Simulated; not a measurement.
# Cu3VSe4, PBEsol with spin-orbit coupling: a self-consistent calculation at fixed positions

Program: an electronic-structure code (development build), plane waves with its own PAW datasets. The cell is strained, with displaced atoms. It was generated, and needn't be a real material.

## Input

Lengths are in Å, energies in eV and positions fractional. Keys for the starting density, mixing and convergence are left out.

```yaml
crystal:
  lattice:
    - [5.665611, 0.146005, 0.030408]
    - [0.146005, 5.621773, -0.007195]
    - [0.030408, -0.007195, 5.497419]
  atoms:
    - { symbol: Cu, position: [0.000668, 0.486512, 0.497113], spin: 1, spin_axis: [0.00553, -0.00131, 0.99998] }
    - { symbol: Cu, position: [0.499592, 0.009784, 0.491685], spin: 1, spin_axis: [0.00553, -0.00131, 0.99998] }
    - { symbol: Cu, position: [0.509125, 0.49868, 0.98082], spin: 1, spin_axis: [0.00553, -0.00131, 0.99998] }
    - { symbol: V, position: [0.499171, 0.500089, 0.482258], spin: 2, spin_axis: [0.00553, -0.00131, 0.99998] }
    - { symbol: Se, position: [0.25185, 0.2525, 0.265459] }
    - { symbol: Se, position: [0.255994, 0.740878, 0.742586] }
    - { symbol: Se, position: [0.743276, 0.754579, 0.264745] }
    - { symbol: Se, position: [0.749782, 0.252055, 0.755356] }
kpoints:
  mp_grid: { grid: [3, 3, 4], shift: [0.5, 0.0, 0.0] }
magnetization:
  noncollinear: true
  spin_orbit: true
scf:
  occupations: { method: fermi_dirac }
hamiltonian:
  pseudopotentials: { kind: paw_fr }
  xc: pbesol
basis:
  ecutwfc: 420
```

## Result

- Free energy: -44353.4409 eV per cell, -5544.1801 eV per atom (its zero depends on the PAW datasets)
- Energy extrapolated to zero smearing: -44353.4367 eV per cell
- Valence electrons: 134
- k-points at the start of the run: 36
- Spin: spinor wavefunctions, with every site's spin moment under 0.01 μB

Electrons near each atom are the smooth valence density's integral over a sphere (radii in Å: Cu 1.40, V 1.40, Se 1.40). The spheres may overlap, only waves up to 11 Å⁻¹ are summed, and the values aren't ionic charges.

| Atom | Electrons |
|---|---|
| Cu 1 | 18.73 |
| Cu 2 | 18.78 |
| Cu 3 | 18.75 |
| V 4 | 12.41 |
| Se 5 | 15.21 |
| Se 6 | 15.12 |
| Se 7 | 15.15 |
| Se 8 | 15.13 |

Long-wave Fourier components of the smooth valence density, as its integral over the cell times exp(-iG·r), in electrons:

| h k l | d, Å | Re | Im |
|---|---|---|---|
| 1 0 0 | 5.660 | -29.9 | 0.82 |
| 0 1 0 | 5.616 | -29.4 | -2.71 |
| 0 0 1 | 5.497 | -31.3 | -0.25 |
| 1 1 0 | 4.094 | -6.25 | -0.82 |
| 1 0 1 | 3.965 | -6.30 | 2.04 |
| 0 1 -1 | 3.934 | -6.21 | 3.71 |
| 0 1 1 | 3.923 | -6.27 | -1.18 |
| 1 0 -1 | 3.922 | -6.01 | 2.26 |
| 1 -1 0 | 3.887 | -6.22 | 1.35 |
| 1 1 1 | 3.292 | 38.5 | 47.2 |
| 1 1 -1 | 3.274 | 38.1 | -48.1 |
| 1 -1 1 | 3.188 | 34.0 | -44.5 |
| 1 -1 -1 | 3.159 | 33.8 | 41.1 |
| 2 0 0 | 2.830 | 8.54 | -1.46 |

This state isn't known to be the ground state.
